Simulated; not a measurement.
# P6Ni6Y3, PBE: a self-consistent calculation at fixed positions

Program: an electronic-structure code (development build), plane waves with its own PAW datasets. The cell is a slab in vacuum. It was generated, and needn't be a real material.

## Input

Lengths are in Å, energies in eV and positions fractional. Keys for the starting density, mixing and convergence are left out.

```yaml
crystal:
  lattice:
    - [5.41566, 0.0, 0.0]
    - [-1.495338, -3.616166, 0.0]
    - [0.0, 0.0, 18.066114]
  atoms:
    - { symbol: P, position: [0.333761, 0.687951, 0.047981] }
    - { symbol: P, position: [0.61584, 0.840785, 0.237381] }
    - { symbol: P, position: [0.899018, 0.98, 0.427256] }
    - { symbol: P, position: [0.897056, 0.453625, 0.092975] }
    - { symbol: P, position: [0.19212, 0.622469, 0.2876] }
    - { symbol: P, position: [0.468954, 0.759593, 0.475309] }
    - { symbol: Ni, position: [0.539658, 0.297782, 0.023596] }
    - { symbol: Ni, position: [0.825603, 0.430297, 0.211512] }
    - { symbol: Ni, position: [0.117326, 0.604522, 0.405597] }
    - { symbol: Ni, position: [0.682825, 0.836833, 0.114491] }
    - { symbol: Ni, position: [0.961354, 0.01343, 0.307927] }
    - { symbol: Ni, position: [0.274403, 0.175488, 0.494814] }
    - { symbol: "Y", position: [0.262228, 0.136304, 0.167537] }
    - { symbol: "Y", position: [0.547842, 0.310389, 0.354703] }
    - { symbol: "Y", position: [0.839343, 0.460006, 0.547762] }
kpoints:
  mp_grid: { grid: [4, 5, 1], shift: [0.5, 0.0, 0.0] }
magnetization:
  spin_polarized: false
scf:
  occupations: { method: fermi_dirac }
  lower_state_search: "off"
hamiltonian:
  pseudopotentials: { kind: paw }
  xc: pbe
basis:
  ecutwfc: 420
```

## Result

- Free energy: -51129.3501 eV per cell, -3408.6233 eV per atom (its zero depends on the PAW datasets)
- Energy extrapolated to zero smearing: -51129.2364 eV per cell
- Valence electrons: 171
- k-points at the start of the run: 10
- Spin: not polarised

Electrons near each atom are the smooth valence density's integral over a sphere (radii in Å: P 1.39, Ni 1.38, Y 1.40). The spheres may overlap, only waves up to 11 Å⁻¹ are summed, and the values aren't ionic charges.

| Atom | Electrons |
|---|---|
| P 1 | 4.95 |
| P 2 | 5.28 |
| P 3 | 5.20 |
| P 4 | 5.10 |
| P 5 | 5.18 |
| P 6 | 5.12 |
| Ni 7 | 17.84 |
| Ni 8 | 18.34 |
| Ni 9 | 18.42 |
| Ni 10 | 18.32 |
| Ni 11 | 18.39 |
| Ni 12 | 18.12 |
| Y 13 | 9.04 |
| Y 14 | 9.08 |
| Y 15 | 8.85 |

Long-wave Fourier components of the smooth valence density, as its integral over the cell times exp(-iG·r), in electrons:

| h k l | d, Å | Re | Im |
|---|---|---|---|
| 0 0 1 | 18.066 | -16.3 | -90.2 |
| 0 0 2 | 9.033 | 19.2 | -6.41 |
| 0 0 3 | 6.022 | -10.9 | -21.0 |
| 1 0 0 | 5.005 | 5.21 | 10.5 |
| 1 0 1 | 4.823 | -15.5 | 14.6 |
| 1 0 -1 | 4.823 | -44.5 | 42.8 |
| 0 0 4 | 4.516 | 11.2 | -8.73 |
| 1 0 2 | 4.378 | -0.66 | -0.82 |
| 1 0 -2 | 4.378 | -51.4 | -41.1 |
| 1 0 3 | 3.849 | -14.7 | 18.7 |
| 1 0 -3 | 3.849 | 9.55 | -10.8 |
| 1 -1 0 | 3.672 | 5.13 | -21.3 |
| 0 1 0 | 3.616 | -5.62 | -17.3 |
| 0 0 5 | 3.613 | -2.96 | -1.56 |

This state isn't known to be the ground state.
